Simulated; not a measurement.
# PdMn3N, PBE: a self-consistent calculation at fixed positions

Program: an electronic-structure code (development build), plane waves with its own PAW datasets. The cell is strained, with displaced atoms. It was generated, and needn't be a real material.

## Input

Lengths are in Å, energies in eV and positions fractional. Keys for the starting density, mixing and convergence are left out.

```yaml
crystal:
  lattice:
    - [3.847866, 0.064956, 0.073]
    - [0.064956, 4.013109, 0.036056]
    - [0.073, 0.036056, 3.869872]
  atoms:
    - { symbol: Pd, position: [0.994665, 0.040302, 0.967798] }
    - { symbol: Mn, position: [0.963317, 0.469694, 0.487471] }
    - { symbol: Mn, position: [0.485811, 0.029138, 0.518064] }
    - { symbol: Mn, position: [0.572959, 0.516739, 0.019728] }
    - { symbol: "N", position: [0.542384, 0.492803, 0.537585] }
kpoints:
  mp_grid: { grid: [5, 5, 5], shift: [0.0, 0.0, 0.5] }
magnetization:
  spin_polarized: false
scf:
  occupations: { method: fermi_dirac }
  lower_state_search: "off"
hamiltonian:
  pseudopotentials: { kind: paw }
  xc: pbe
basis:
  ecutwfc: 420
```

## Result

- Free energy: -19052.2373 eV per cell, -3810.4475 eV per atom (its zero depends on the PAW datasets)
- Energy extrapolated to zero smearing: -19052.1072 eV per cell
- Valence electrons: 68
- k-points at the start of the run: 63
- Spin: not polarised

Electrons near each atom are the smooth valence density's integral over a sphere (radii in Å: Pd 1.40, Mn 1.40, N 1.02). The spheres may overlap, only waves up to 11 Å⁻¹ are summed, and the values aren't ionic charges.

| Atom | Electrons |
|---|---|
| Pd 1 | 17.43 |
| Mn 2 | 15.62 |
| Mn 3 | 14.90 |
| Mn 4 | 15.11 |
| N 5 | 5.37 |

Long-wave Fourier components of the smooth valence density, as its integral over the cell times exp(-iG·r), in electrons:

| h k l | d, Å | Re | Im |
|---|---|---|---|
| 0 1 0 | 4.011 | -2.35 | -6.93 |
| 0 0 1 | 3.867 | -2.13 | 2.61 |
| 1 0 0 | 3.844 | -0.90 | 8.42 |
| 1 1 0 | 2.822 | 3.20 | -11.6 |
| 0 1 1 | 2.808 | 4.41 | 6.71 |
| 1 0 1 | 2.779 | 5.51 | 3.19 |
| 0 1 -1 | 2.760 | 2.77 | -2.27 |
| 1 -1 0 | 2.731 | 3.17 | -4.40 |
| 1 0 -1 | 2.677 | 4.16 | 1.75 |
| 1 1 1 | 2.324 | 29.2 | -2.08 |
| 1 -1 1 | 2.247 | 29.4 | 3.89 |
| 1 1 -1 | 2.238 | 29.0 | -4.12 |
| 1 -1 -1 | 2.216 | 29.9 | 1.85 |
| 0 2 0 | 2.006 | 29.8 | -4.88 |

This state isn't known to be the ground state.
